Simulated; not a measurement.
# Na6Al2P4, r2SCAN: a self-consistent calculation at fixed positions

Program: an electronic-structure code (development build), plane waves with its own PAW datasets. The cell is strained, with displaced atoms. It was generated, and needn't be a real material.

## Input

Lengths are in Å, energies in eV and positions fractional. Keys for the starting density, mixing and convergence are left out.

```yaml
crystal:
  lattice:
    - [-0.075383, -0.0224, 6.07353]
    - [6.706285, 0.012842, -0.084017]
    - [3.403342, 6.638107, -3.10309]
  atoms:
    - { symbol: Na, position: [0.266802, 0.516273, 0.015342] }
    - { symbol: Na, position: [0.734541, 0.499593, 0.019621] }
    - { symbol: Al, position: [0.252016, 0.991868, 0.022412] }
    - { symbol: Al, position: [0.792416, 0.995534, 0.004693] }
    - { symbol: P, position: [0.079771, 0.088622, 0.223876] }
    - { symbol: P, position: [0.890389, 0.898198, 0.786317] }
    - { symbol: P, position: [0.478529, 0.282544, 0.833735] }
    - { symbol: P, position: [0.595894, 0.701272, 0.213496] }
    - { symbol: Na, position: [0.34407, 0.994265, 0.592117] }
    - { symbol: Na, position: [0.644899, 0.003904, 0.36848] }
    - { symbol: Na, position: [0.168324, 0.592599, 0.396043] }
    - { symbol: Na, position: [0.792995, 0.396757, 0.605977] }
kpoints:
  mp_grid: { grid: [3, 3, 3], shift: [0.0, 0.0, 0.0] }
magnetization:
  spin_polarized: false
scf:
  occupations: { method: fermi_dirac }
  lower_state_search: "off"
hamiltonian:
  pseudopotentials: { kind: paw }
  xc: r2scan
basis:
  ecutwfc: 500
```

## Result

- Free energy: -13055.4991 eV per cell, -1087.9583 eV per atom (its zero depends on the PAW datasets)
- Energy extrapolated to zero smearing: -13055.4990 eV per cell
- Valence electrons: 80
- k-points at the start of the run: 14
- Spin: not polarised

Electrons near each atom are the smooth valence density's integral over a sphere (radii in Å: Na 1.40, Al 1.40, P 1.39). The spheres may overlap, only waves up to 11 Å⁻¹ are summed, and the values aren't ionic charges.

| Atom | Electrons |
|---|---|
| Na 1 | 8.35 |
| Na 2 | 8.41 |
| Al 3 | 2.07 |
| Al 4 | 2.47 |
| P 5 | 4.62 |
| P 6 | 4.51 |
| P 7 | 4.57 |
| P 8 | 4.59 |
| Na 9 | 8.29 |
| Na 10 | 8.30 |
| Na 11 | 8.23 |
| Na 12 | 8.28 |

Long-wave Fourier components of the smooth valence density, as the integral over the cell of the density times exp(-iG·r), in electrons:

| h k l | d, Å | Re | Im |
|---|---|---|---|
| 0 0 1 | 6.620 | -0.06 | -4.12 |
| 0 1 1 | 5.990 | -5.06 | 0.50 |
| 0 1 0 | 5.973 | -4.60 | 0.79 |
| 1 0 -1 | 5.535 | 2.01 | 1.58 |
| 1 0 0 | 5.504 | -5.22 | 2.71 |
| 1 -1 -1 | 4.558 | 3.47 | 1.30 |
| 1 1 0 | 4.446 | -0.69 | 0.47 |
| 1 -1 -2 | 3.768 | 4.68 | -2.03 |
| 1 -1 0 | 3.740 | -11.2 | -2.00 |
| 1 1 -1 | 3.696 | 0.47 | -0.74 |
| 0 1 2 | 3.693 | -21.4 | 3.10 |
| 1 1 1 | 3.686 | 12.1 | 4.06 |
| 0 1 -1 | 3.680 | -20.5 | 0.01 |
| 1 0 -2 | 3.583 | -3.35 | -4.27 |

This state isn't known to be the ground state.
